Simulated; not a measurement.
# YGa3, a composed functional: a self-consistent calculation at fixed positions

Program: an electronic-structure code (development build), plane waves with its own PAW datasets. The cell is a known structure type with other elements put in, then strained and with its atoms displaced. It was generated, and needn't be a real material.

## Input

Lengths are in Å, energies in eV and positions fractional. Keys for the starting density, mixing and convergence are left out.

```yaml
crystal:
  lattice:
    - [4.403205, -0.006041, 0.014351]
    - [-0.006041, 4.269073, -0.047616]
    - [0.014351, -0.047616, 4.23054]
  atoms:
    - { symbol: "Y", position: [0.962813, 0.021961, 0.993752] }
    - { symbol: Ga, position: [0.00181, 0.48519, 0.526556] }
    - { symbol: Ga, position: [0.529241, 0.0368, 0.513591] }
    - { symbol: Ga, position: [0.50078, 0.524749, 0.992157] }
kpoints:
  mp_grid: { grid: [4, 4, 4], shift: [0.5, 0.5, 0.5] }
magnetization:
  spin_polarized: false
scf:
  occupations: { method: fermi_dirac }
  lower_state_search: "off"
hamiltonian:
  pseudopotentials: { kind: paw }
  xc: { exchange: r2scan, correlation: pbesol }
basis:
  ecutwfc: 500
```

## Result

- Free energy: -15254.2967 eV per cell, -3813.5742 eV per atom (its zero depends on the PAW datasets)
- Energy extrapolated to zero smearing: -15254.2686 eV per cell
- Valence electrons: 50
- k-points at the start of the run: 32
- Spin: not polarised

Electrons near each atom are the smooth valence density's integral over a sphere (radii in Å: Y 1.40, Ga 1.40). The spheres may overlap, only waves up to 11 Å⁻¹ are summed, and the values aren't ionic charges.

| Atom | Electrons |
|---|---|
| Y 1 | 8.97 |
| Ga 2 | 11.99 |
| Ga 3 | 12.00 |
| Ga 4 | 11.97 |

Long-wave Fourier components of the smooth valence density, as its integral over the cell times exp(-iG·r), in electrons:

| h k l | d, Å | Re | Im |
|---|---|---|---|
| 1 0 0 | 4.403 | -3.28 | 3.67 |
| 0 1 0 | 4.268 | -3.48 | -2.79 |
| 0 0 1 | 4.230 | -3.14 | 3.48 |
| 1 -1 0 | 3.069 | -4.32 | 3.89 |
| 1 1 0 | 3.061 | -3.24 | 2.02 |
| 1 0 1 | 3.060 | -4.29 | 0.24 |
| 1 0 -1 | 3.040 | -3.94 | -0.80 |
| 0 1 -1 | 3.039 | -4.03 | 4.61 |
| 0 1 1 | 2.971 | -3.49 | 2.61 |
| 1 -1 1 | 2.509 | 27.7 | 0.72 |
| 1 1 -1 | 2.493 | 27.5 | -2.10 |
| 1 1 1 | 2.466 | 27.0 | -4.93 |
| 1 -1 -1 | 2.460 | 27.8 | 3.66 |
| 2 0 0 | 2.202 | 24.8 | -1.44 |

This state isn't known to be the ground state.
